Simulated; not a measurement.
# Sn2Mn4, a composed functional: a self-consistent calculation at fixed positions

Program: an electronic-structure code (development build), plane waves with its own PAW datasets. The cell matches entry 1523342 of the Crystallography Open Database, at 0.981 times its volume per atom.

## Input

Lengths are in Å, energies in eV and positions fractional. Keys for the starting density, mixing and convergence are left out.

```yaml
crystal:
  lattice:
    - [4.37522782, 0.0, 0.0]
    - [-2.18761391, 3.78906254, 0.0]
    - [0.0, 0.0, 5.49287798]
  atoms:
    - { symbol: Sn, position: [0.3333, 0.6667, 0.25] }
    - { symbol: Sn, position: [0.6666, 0.3333, 0.75] }
    - { symbol: Mn, position: [0.3333, 0.6667, 0.75], spin: 4.5 }
    - { symbol: Mn, position: [0.6666, 0.3333, 0.25], spin: -4.5 }
    - { symbol: Mn, position: [0.0, 0.0, 0.0], spin: 4.5 }
    - { symbol: Mn, position: [0.0, 0.0, 0.5], spin: -4.5 }
kpoints:
  mp_grid: { grid: [3, 3, 2], shift: [0, 0, 0] }
magnetization:
  spin_polarized: true
scf:
  occupations: { method: fermi_dirac, width: 0.0624 }
hamiltonian:
  pseudopotentials: { kind: paw }
  xc:
    exchange: pbe
    correlation: pbe
    exx: { coeff: 0.316, omega: 0.284 }
basis:
  ecutwfc: 420
```

## Result

The hybrid ran on the mesh above. Its free energy and density were then corrected to a 5×5×4 mesh, by adding the change that a PBE run showed between the two meshes.

- Free energy: -27649.4892 eV per cell, -4608.2482 eV per atom (its zero depends on the PAW datasets)
- Valence electrons: 88
- k-points at the start of the run: 10
- Spin: collinear
- Total spin moment of the cell: about -0.6 μB

Electrons near each atom are the smooth valence density's integral over a sphere (radii in Å: Sn 1.40, Mn 1.40). The spheres may overlap, only waves up to 11 Å⁻¹ are summed, and the values aren't ionic charges. The spin moments are the program's own, from other spheres that don't overlap.

| Atom | Electrons | Spin moment, μB |
|---|---|---|
| Sn 1 | 12.74 | -0.01 |
| Sn 2 | 12.74 | -0.01 |
| Mn 3 | 14.59 | 3.94 |
| Mn 4 | 14.59 | 3.94 |
| Mn 5 | 14.32 | -4.09 |
| Mn 6 | 14.32 | -4.09 |

Long-wave Fourier components of the smooth valence density, as its integral over the cell times exp(-iG·r), in electrons:

| h k l | d, Å | Re | Im |
|---|---|---|---|
| 0 1 0 | 3.789 | 1.97 | 0.00 |
| 1 0 0 | 3.789 | 1.96 | -0.01 |
| 1 -1 0 | 3.789 | 1.96 | -0.01 |
| 0 1 1 | 3.119 | -3.72 | 0.00 |
| 0 1 -1 | 3.119 | 3.72 | 0.00 |
| 1 0 1 | 3.119 | 3.72 | 0.00 |
| 1 0 -1 | 3.119 | -3.72 | 0.00 |
| 1 -1 1 | 3.119 | -3.72 | 0.00 |
| 1 -1 -1 | 3.119 | 3.72 | 0.00 |
| 0 0 2 | 2.746 | -15.2 | 0.00 |
| 0 1 2 | 2.224 | 30.8 | 0.00 |
| 0 1 -2 | 2.224 | 30.8 | 0.00 |
| 1 0 2 | 2.224 | 30.8 | 0.00 |
| 1 0 -2 | 2.224 | 30.8 | 0.00 |

This state isn't known to be the ground state.
